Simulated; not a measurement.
# HgTm, PBE: a self-consistent calculation at fixed positions

Program: an electronic-structure code (development build), plane waves with its own PAW datasets. The cell is disordered. It was generated, and needn't be a real material.

## Input

Lengths are in Å, energies in eV and positions fractional. Keys for the starting density, mixing and convergence are left out.

```yaml
crystal:
  lattice:
    - [3.489079, 0.394556, -0.210308]
    - [0.789276, 4.147462, -0.555889]
    - [0.183121, 0.131663, 3.409283]
  atoms:
    - { symbol: Hg, position: [0.007771, 0.886674, 0.641379] }
    - { symbol: Tm, position: [0.358028, 0.309761, 0.122927] }
kpoints:
  mp_grid: { grid: [5, 5, 5], shift: [0.5, 0.0, 0.5] }
magnetization:
  spin_polarized: false
scf:
  occupations: { method: fermi_dirac }
  lower_state_search: "off"
hamiltonian:
  pseudopotentials: { kind: paw }
  xc: pbe
basis:
  ecutwfc: 420
```

## Result

- Free energy: -26725.2543 eV per cell, -13362.6272 eV per atom (its zero depends on the PAW datasets)
- Energy extrapolated to zero smearing: -26725.0796 eV per cell
- Valence electrons: 43
- k-points at the start of the run: 63
- Spin: not polarised

Electrons near each atom are the smooth valence density's integral over a sphere (radii in Å: Hg 1.40, Tm 1.40). The spheres may overlap, only waves up to 11 Å⁻¹ are summed, and the values aren't ionic charges.

| Atom | Electrons |
|---|---|
| Hg 1 | 18.76 |
| Tm 2 | 20.99 |

Long-wave Fourier components of the smooth valence density, as the integral over the cell of the density times exp(-iG·r), in electrons:

| h k l | d, Å | Re | Im |
|---|---|---|---|
| 0 1 0 | 4.046 | 4.87 | -6.98 |
| 0 0 1 | 3.404 | 3.40 | -1.07 |
| 1 0 0 | 3.354 | 3.10 | -13.7 |
| 1 1 0 | 3.078 | 2.14 | 21.7 |
| 0 1 -1 | 2.723 | 6.12 | -25.1 |
| 0 1 1 | 2.501 | -23.0 | -3.96 |
| 1 0 1 | 2.418 | -19.6 | 6.41 |
| 1 0 -1 | 2.361 | -5.20 | -20.7 |
| 1 1 -1 | 2.334 | -13.1 | -5.83 |
| 1 -1 0 | 2.268 | 19.2 | -10.2 |
| 1 1 1 | 2.235 | -5.51 | 14.6 |
| 1 2 0 | 2.023 | 13.3 | 9.33 |
| 0 2 0 | 2.023 | -7.48 | 15.8 |
| 1 -1 1 | 1.946 | 6.02 | -2.70 |

This state isn't known to be the ground state. Spin polarisation was switched off, and a magnetic state may lie much lower.
